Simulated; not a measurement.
# Cl6Ir2, PBE with spin-orbit coupling: a self-consistent calculation at fixed positions

Program: an electronic-structure code (development build), plane waves with its own PAW datasets. The cell is a known structure type with other elements put in, at an estimated volume. It was generated, and needn't be a real material.

## Input

Lengths are in Å, energies in eV and positions fractional. Keys for the starting density, mixing and convergence are left out.

```yaml
crystal:
  lattice:
    - [2.979825, 5.158352, 0.0]
    - [2.979825, -5.158352, 0.0]
    - [1.986286, 0.0, -5.703825]
  atoms:
    - { symbol: Cl, position: [0.226, 0.226, 0.781] }
    - { symbol: Cl, position: [0.774, 0.774, 0.219] }
    - { symbol: Cl, position: [0.425, 0.075, 0.219] }
    - { symbol: Cl, position: [0.925, 0.575, 0.781] }
    - { symbol: Cl, position: [0.575, 0.925, 0.781] }
    - { symbol: Cl, position: [0.075, 0.425, 0.219] }
    - { symbol: Ir, position: [0.167, 0.833, 0.0], spin: 1, spin_axis: [0.32887, 0.0, -0.94438] }
    - { symbol: Ir, position: [0.833, 0.167, 0.0], spin: 1, spin_axis: [0.32887, 0.0, -0.94438] }
kpoints:
  mp_grid: { grid: [4, 4, 3], shift: [0.5, 0.5, 0.0] }
magnetization:
  noncollinear: true
  spin_orbit: true
scf:
  occupations: { method: fermi_dirac }
hamiltonian:
  pseudopotentials: { kind: paw_fr }
  xc: pbe
basis:
  ecutwfc: 420
```

## Result

- Free energy: -30415.0674 eV per cell, -3801.8834 eV per atom (its zero depends on the PAW datasets)
- Energy extrapolated to zero smearing: -30415.0674 eV per cell
- Valence electrons: 76
- k-points at the start of the run: 16
- Spin: spinor wavefunctions, with every site's spin moment under 0.01 μB

Electrons near each atom are the smooth valence density's integral over a sphere (radii in Å: Cl 1.28, Ir 1.40). The spheres may overlap, only waves up to 11 Å⁻¹ are summed, and the values aren't ionic charges.

| Atom | Electrons |
|---|---|
| Cl 1 | 6.36 |
| Cl 2 | 6.36 |
| Cl 3 | 6.37 |
| Cl 4 | 6.37 |
| Cl 5 | 6.37 |
| Cl 6 | 6.37 |
| Ir 7 | 16.32 |
| Ir 8 | 16.32 |

Long-wave Fourier components of the smooth valence density, as its integral over the cell times exp(-iG·r), in electrons:

| h k l | d, Å | Re | Im |
|---|---|---|---|
| 0 0 1 | 5.704 | 35.4 | 0.00 |
| 1 -1 0 | 5.158 | -15.8 | 0.00 |
| 0 1 0 | 4.941 | 15.1 | 0.00 |
| 1 0 0 | 4.941 | 15.1 | 0.00 |
| 0 1 1 | 4.419 | 13.9 | 0.00 |
| 1 0 1 | 4.419 | 13.9 | 0.00 |
| 1 -1 1 | 3.826 | -12.3 | 0.00 |
| 1 -1 -1 | 3.826 | -12.3 | 0.00 |
| 0 1 -1 | 3.293 | 10.2 | 0.00 |
| 1 0 -1 | 3.293 | 10.2 | 0.00 |
| 1 1 1 | 2.936 | 17.6 | 0.00 |
| 1 -2 0 | 2.934 | -18.4 | 0.00 |
| 2 -1 0 | 2.934 | -18.4 | 0.00 |
| 0 1 2 | 2.852 | 8.62 | 0.00 |

This state isn't known to be the ground state.
